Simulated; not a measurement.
# Ta8Al2C6, a composed functional: a self-consistent calculation at fixed positions

Program: an electronic-structure code (development build), plane waves with its own PAW datasets. The cell is disordered. It was generated, and needn't be a real material.

## Input

Lengths are in Å, energies in eV and positions fractional. Keys for the starting density, mixing and convergence are left out.

```yaml
crystal:
  lattice:
    - [6.221165, -0.122528, 0.281748]
    - [-1.163078, 5.100081, -0.484797]
    - [0.417182, -0.015597, 6.703055]
  atoms:
    - { symbol: Ta, position: [0.615063, 0.254655, 0.408959] }
    - { symbol: Ta, position: [0.442955, 0.521761, 0.155077] }
    - { symbol: Ta, position: [0.02194, 0.131442, 0.292438] }
    - { symbol: Ta, position: [0.800494, 0.757003, 0.881894] }
    - { symbol: Ta, position: [0.229736, 0.847617, 0.996596] }
    - { symbol: Ta, position: [0.202768, 0.296966, 0.829534] }
    - { symbol: Ta, position: [0.774623, 0.266427, 0.007548] }
    - { symbol: Ta, position: [0.007048, 0.63523, 0.351896] }
    - { symbol: Al, position: [0.899909, 0.38813, 0.656451] }
    - { symbol: Al, position: [0.24047, 0.686162, 0.636242] }
    - { symbol: C, position: [0.569454, 0.402271, 0.745769] }
    - { symbol: C, position: [0.231497, 0.027171, 0.552869] }
    - { symbol: C, position: [0.879079, 0.931356, 0.586735] }
    - { symbol: C, position: [0.319216, 0.950911, 0.312558] }
    - { symbol: C, position: [0.673401, 0.651671, 0.578511] }
    - { symbol: C, position: [0.56248, 0.917548, 0.606418] }
kpoints:
  mp_grid: { grid: [3, 4, 3], shift: [0.5, 0.0, 0.5] }
magnetization:
  spin_polarized: false
scf:
  occupations: { method: fermi_dirac, width: 0.01 }
  lower_state_search: "off"
hamiltonian:
  pseudopotentials: { kind: paw }
  xc: { exchange: r2scan, correlation: pbe }
basis:
  ecutwfc: 500
```

## Result

- Free energy: -82109.7330 eV per cell, -5131.8583 eV per atom (its zero depends on the PAW datasets)
- Energy extrapolated to zero smearing: -82109.7318 eV per cell
- Valence electrons: 134
- k-points at the start of the run: 19
- Spin: not polarised

Electrons near each atom are the smooth valence density's integral over a sphere (radii in Å: Ta 1.40, Al 1.40, C 1.06). The spheres may overlap, only waves up to 11 Å⁻¹ are summed, and the values aren't ionic charges.

| Atom | Electrons |
|---|---|
| Ta 1 | 11.63 |
| Ta 2 | 11.26 |
| Ta 3 | 11.53 |
| Ta 4 | 11.61 |
| Ta 5 | 11.46 |
| Ta 6 | 11.55 |
| Ta 7 | 11.46 |
| Ta 8 | 11.74 |
| Al 9 | 3.35 |
| Al 10 | 3.18 |
| C 11 | 3.88 |
| C 12 | 3.87 |
| C 13 | 3.86 |
| C 14 | 3.96 |
| C 15 | 4.08 |
| C 16 | 3.73 |

Long-wave Fourier components of the smooth valence density, as the integral over the cell of the density times exp(-iG·r), in electrons:

| h k l | d, Å | Re | Im |
|---|---|---|---|
| 0 0 1 | 6.653 | 6.75 | -7.26 |
| 1 0 0 | 6.019 | 8.22 | 2.09 |
| 0 1 0 | 5.076 | -2.27 | -5.23 |
| 1 0 1 | 4.662 | -3.91 | -7.96 |
| 1 -1 0 | 4.428 | 4.82 | -11.0 |
| 1 0 -1 | 4.288 | 4.13 | -2.06 |
| 0 1 -1 | 4.212 | -1.20 | 1.09 |
| 1 -1 1 | 3.941 | 0.30 | 16.9 |
| 0 1 1 | 3.880 | -9.14 | 3.53 |
| 1 1 0 | 3.495 | 11.6 | -1.27 |
| 1 -1 -1 | 3.475 | 5.57 | -4.14 |
| 0 0 2 | 3.327 | 3.52 | 15.6 |
| 1 1 -1 | 3.107 | 8.43 | 12.9 |
| 1 1 1 | 3.082 | 7.59 | -22.1 |

This state isn't known to be the ground state.
